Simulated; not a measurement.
# Co, PBE0: a self-consistent calculation at fixed positions

Program: an electronic-structure code (development build), plane waves with its own PAW datasets. The cell is a known structure type with other elements put in, then strained and with its atoms displaced. It was generated, and needn't be a real material.

## Input

Lengths are in Å, energies in eV and positions fractional. Keys for the starting density, mixing and convergence are left out.

```yaml
crystal:
  lattice:
    - [-1.389328, 1.378765, 1.400339]
    - [1.378187, -1.402274, 1.412706]
    - [1.408744, 1.42169, -1.423847]
  atoms:
    - { symbol: Co, position: [0.154824, 0.062944, 0.074058], spin: 3.0 }
kpoints:
  mp_grid: { grid: [9, 9, 9], shift: [0, 0, 0] }
magnetization:
  spin_polarized: true
scf:
  occupations: { method: fermi_dirac, width: 0.0668 }
hamiltonian:
  pseudopotentials: { kind: paw }
  xc: pbe0
basis:
  ecutwfc: 420
```

## Result

- Free energy: -5124.4303 eV per cell, -5124.4303 eV per atom (its zero depends on the PAW datasets)
- Energy extrapolated to zero smearing: -5124.4298 eV per cell
- Valence electrons: 17
- k-points at the start of the run: 365
- Spin: collinear
- Total spin moment of the cell: about 2.0 μB

Electrons near each atom are the smooth valence density's integral over a sphere (radii in Å: Co 1.39). The spheres may overlap, only waves up to 11 Å⁻¹ are summed, and the values aren't ionic charges. The spin moments are the program's own, from other spheres that don't overlap.

| Atom | Electrons | Spin moment, μB |
|---|---|---|
| Co 1 | 16.90 | 2.18 |

Long-wave Fourier components of the smooth valence density, as its integral over the cell times exp(-iG·r), in electrons:

| h k l | d, Å | Re | Im |
|---|---|---|---|
| 0 1 -1 | 2.001 | 9.50 | 0.67 |
| 0 0 1 | 1.989 | 8.47 | -4.25 |
| 1 0 -1 | 1.987 | 8.27 | -4.60 |
| 0 1 0 | 1.972 | 8.68 | -3.62 |
| 1 0 0 | 1.968 | 5.29 | -7.76 |
| 1 -1 0 | 1.962 | 7.85 | -5.11 |
| 1 1 -1 | 1.406 | 3.99 | -5.06 |
| 1 -1 1 | 1.400 | 3.23 | -5.53 |
| 1 -1 -1 | 1.393 | 6.32 | -0.71 |
| 1 1 -2 | 1.158 | 4.34 | -2.03 |
| 0 1 -2 | 1.156 | 4.11 | 2.44 |
| 1 0 -2 | 1.152 | 4.74 | -0.20 |
| 0 2 -1 | 1.146 | 4.46 | -1.50 |
| 1 -2 1 | 1.143 | 3.73 | -2.82 |

This state isn't known to be the ground state.
